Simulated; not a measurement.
# CsF6Hg, PBE with spin-orbit coupling: a self-consistent calculation at fixed positions

Program: an electronic-structure code (development build), plane waves with its own PAW datasets. The cell is a known structure type with other elements put in, at an estimated volume. It was generated, and needn't be a real material.

## Input

Lengths are in Å, energies in eV and positions fractional. Keys for the starting density, mixing and convergence are left out.

```yaml
crystal:
  lattice:
    - [3.952177, 2.281787, 2.749081]
    - [-3.952177, 2.281787, 2.749081]
    - [0.0, -4.563583, 2.749081]
  atoms:
    - { symbol: Cs, position: [0.5, 0.5, 0.5] }
    - { symbol: F, position: [0.716, 0.789, 0.103] }
    - { symbol: F, position: [0.103, 0.716, 0.789] }
    - { symbol: F, position: [0.789, 0.103, 0.716] }
    - { symbol: F, position: [0.284, 0.211, 0.897] }
    - { symbol: F, position: [0.897, 0.284, 0.211] }
    - { symbol: F, position: [0.211, 0.897, 0.284] }
    - { symbol: Hg, position: [0.0, 0.0, 0.0] }
kpoints:
  mp_grid: { grid: [4, 4, 4], shift: [0.5, 0.5, 0.5] }
magnetization:
  noncollinear: true
  spin_orbit: true
scf:
  occupations: { method: fermi_dirac }
hamiltonian:
  pseudopotentials: { kind: paw_fr }
  xc: pbe
basis:
  ecutwfc: 420
```

## Result

- Free energy: -24373.0187 eV per cell, -3046.6273 eV per atom (its zero depends on the PAW datasets)
- Energy extrapolated to zero smearing: -24372.9119 eV per cell
- Valence electrons: 71
- k-points at the start of the run: 12
- Spin: spinor wavefunctions, with every site's spin moment under 0.01 μB

Electrons near each atom are the smooth valence density's integral over a sphere (radii in Å: Cs 1.40, F 0.96, Hg 1.40). The spheres may overlap, only waves up to 11 Å⁻¹ are summed, and the values aren't ionic charges.

| Atom | Electrons |
|---|---|
| Cs 1 | 6.68 |
| F 2 | 6.64 |
| F 3 | 6.64 |
| F 4 | 6.64 |
| F 5 | 6.64 |
| F 6 | 6.64 |
| F 7 | 6.64 |
| Hg 8 | 19.35 |

Long-wave Fourier components of the smooth valence density, as its integral over the cell times exp(-iG·r), in electrons:

| h k l | d, Å | Re | Im |
|---|---|---|---|
| 0 1 0 | 5.267 | 21.2 | 0.00 |
| 1 0 0 | 5.267 | 21.2 | 0.00 |
| 0 0 1 | 5.267 | 21.2 | 0.00 |
| 1 -1 0 | 3.952 | 16.0 | 0.00 |
| 0 1 -1 | 3.952 | 16.0 | 0.00 |
| 1 0 -1 | 3.952 | 16.0 | 0.00 |
| 0 1 1 | 3.532 | 19.9 | 0.00 |
| 1 1 0 | 3.532 | 19.9 | 0.00 |
| 1 0 1 | 3.532 | 19.9 | 0.00 |
| 1 1 -1 | 3.161 | 16.1 | 0.00 |
| 1 -1 1 | 3.161 | 16.1 | 0.00 |
| 1 -1 -1 | 3.161 | 16.1 | 0.00 |
| 1 1 1 | 2.749 | -15.2 | 0.00 |
| 0 2 0 | 2.634 | -2.21 | 0.00 |

A later search on this cell and these settings reached a state 3.2 meV per atom lower, so the state above isn't the ground state.
